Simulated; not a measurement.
# YSb, r2SCAN: a self-consistent calculation at fixed positions

Program: an electronic-structure code (development build), plane waves with its own PAW datasets. The cell is a known structure type with other elements put in, then strained and with its atoms displaced. It was generated, and needn't be a real material.

## Input

Lengths are in Å, energies in eV and positions fractional. Keys for the starting density, mixing and convergence are left out.

```yaml
crystal:
  lattice:
    - [-0.001101, 2.978782, 2.979593]
    - [2.980214, -0.001755, 2.980247]
    - [2.979026, 2.978248, -0.000566]
  atoms:
    - { symbol: "Y", position: [0.027748, 0.015176, 0.977206] }
    - { symbol: Sb, position: [0.493153, 0.5044, 0.467887] }
kpoints:
  mp_grid: { grid: [5, 5, 5], shift: [0.0, 0.0, 0.0] }
magnetization:
  spin_polarized: false
scf:
  occupations: { method: gaussian, width: 0.0104 }
  lower_state_search: "off"
hamiltonian:
  pseudopotentials: { kind: paw }
  xc: r2scan
basis:
  ecutwfc: 500
```

## Result

- Free energy: -10361.3194 eV per cell, -5180.6597 eV per atom (its zero depends on the PAW datasets)
- Energy extrapolated to zero smearing: -10361.3194 eV per cell
- Valence electrons: 26
- k-points at the start of the run: 63
- Spin: not polarised

Electrons near each atom are the smooth valence density's integral over a sphere (radii in Å: Y 1.40, Sb 1.40). The spheres may overlap, only waves up to 11 Å⁻¹ are summed, and the values aren't ionic charges.

| Atom | Electrons |
|---|---|
| Y 1 | 8.93 |
| Sb 2 | 13.48 |

Long-wave Fourier components of the smooth valence density, as its integral over the cell times exp(-iG·r), in electrons:

| h k l | d, Å | Re | Im |
|---|---|---|---|
| 0 1 0 | 3.442 | -3.97 | -0.30 |
| 1 0 0 | 3.441 | -4.03 | -1.49 |
| 0 0 1 | 3.441 | -3.80 | -1.14 |
| 1 1 1 | 3.440 | -3.76 | -2.93 |
| 1 1 0 | 2.980 | 13.9 | -1.22 |
| 0 1 1 | 2.980 | 13.9 | 1.79 |
| 1 0 1 | 2.979 | 13.8 | 2.01 |
| 1 -1 0 | 2.108 | 9.29 | 0.19 |
| 0 1 -1 | 2.107 | 9.05 | -2.14 |
| 1 2 1 | 2.107 | 9.13 | 0.47 |
| 1 0 -1 | 2.107 | 9.08 | -1.96 |
| 2 1 1 | 2.107 | 8.97 | 0.65 |
| 1 1 2 | 2.106 | 8.78 | 2.57 |
| 0 2 1 | 1.798 | -2.71 | -0.84 |

This state isn't known to be the ground state.
